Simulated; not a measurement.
# TbGa2, PBE +U with spin-orbit coupling: a self-consistent calculation at fixed positions

Program: an electronic-structure code (development build), plane waves with its own PAW datasets. The cell is a known structure type with other elements put in, at an estimated volume. It was generated, and needn't be a real material.

## Input

Lengths are in Å, energies in eV and positions fractional. Keys for the starting density, mixing and convergence are left out.

```yaml
crystal:
  lattice:
    - [4.177626, 0.0, 0.0]
    - [-2.088813, 3.617933, 0.0]
    - [0.0, 0.0, 4.12633]
  atoms:
    - { symbol: Tb, position: [0.0, 0.0, 0.0], spin: 6, spin_axis: [0.0, 0.0, 1.0] }
    - { symbol: Ga, position: [0.3333, 0.6667, 0.5] }
    - { symbol: Ga, position: [0.6666, 0.3333, 0.5] }
kpoints:
  mp_grid: { grid: [5, 5, 4], shift: [0.0, 0.0, 0.0] }
magnetization:
  noncollinear: true
  spin_orbit: true
scf:
  occupations: { method: fermi_dirac }
hamiltonian:
  pseudopotentials: { kind: paw_fr }
  xc: pbe
  hubbard:
    projectors: all-electron-ortho-atomic
    sites: [{ species: Tb, l: f, u_eff: 5.71 }]
basis:
  ecutwfc: 420
```

## Result

- Free energy: -17522.4727 eV per cell, -5840.8242 eV per atom (its zero depends on the PAW datasets)
- Energy extrapolated to zero smearing: -17522.4560 eV per cell
- Valence electrons: 45
- k-points at the start of the run: 45
- Spin: spinor wavefunctions
- Total spin moment of the cell: about (0.0, 0.0, 6.0) μB

Electrons near each atom are the smooth valence density's integral over a sphere (radii in Å: Tb 1.40, Ga 1.40). The spheres may overlap, only waves up to 11 Å⁻¹ are summed, and the values aren't ionic charges. The spin moments are the program's own, under a smooth weight round each atom that overlaps its neighbours', so an atom can show some of a neighbour's spin and they needn't add up to the total.

| Atom | Electrons | Spin moment (x, y, z), μB |
|---|---|---|
| Tb 1 | 16.76 | 0.00, 0.00, 5.76 |
| Ga 2 | 12.34 | 0.00, 0.00, -0.02 |
| Ga 3 | 12.34 | 0.00, 0.00, -0.02 |

Eigenvalues of the Hubbard occupation matrices (spin and orbital together):

- Tb 1 4f: 0.00 0.00 0.00 0.00 0.00 0.01 0.99 1.00 1.00 1.00 1.00 1.00 1.00 1.00

Long-wave Fourier components of the smooth valence density, as its integral over the cell times exp(-iG·r), in electrons:

| h k l | d, Å | Re | Im |
|---|---|---|---|
| 0 0 1 | 4.126 | -6.99 | 0.00 |
| 0 1 0 | 3.618 | 3.00 | 0.00 |
| 1 0 0 | 3.618 | 2.99 | 0.00 |
| 1 -1 0 | 3.618 | 2.99 | 0.00 |
| 0 1 1 | 2.720 | 19.1 | 0.00 |
| 0 1 -1 | 2.720 | 19.1 | 0.00 |
| 1 0 1 | 2.720 | 19.1 | 0.00 |
| 1 0 -1 | 2.720 | 19.1 | 0.00 |
| 1 -1 1 | 2.720 | 19.1 | 0.00 |
| 1 -1 -1 | 2.720 | 19.1 | 0.00 |
| 1 1 0 | 2.089 | 22.2 | 0.00 |
| 1 -2 0 | 2.089 | 22.2 | 0.00 |
| 2 -1 0 | 2.089 | 22.2 | 0.01 |
| 0 0 2 | 2.063 | 22.0 | 0.00 |

This state isn't known to be the ground state. An open f shell has many self-consistent states, and a run often ends in a higher one.
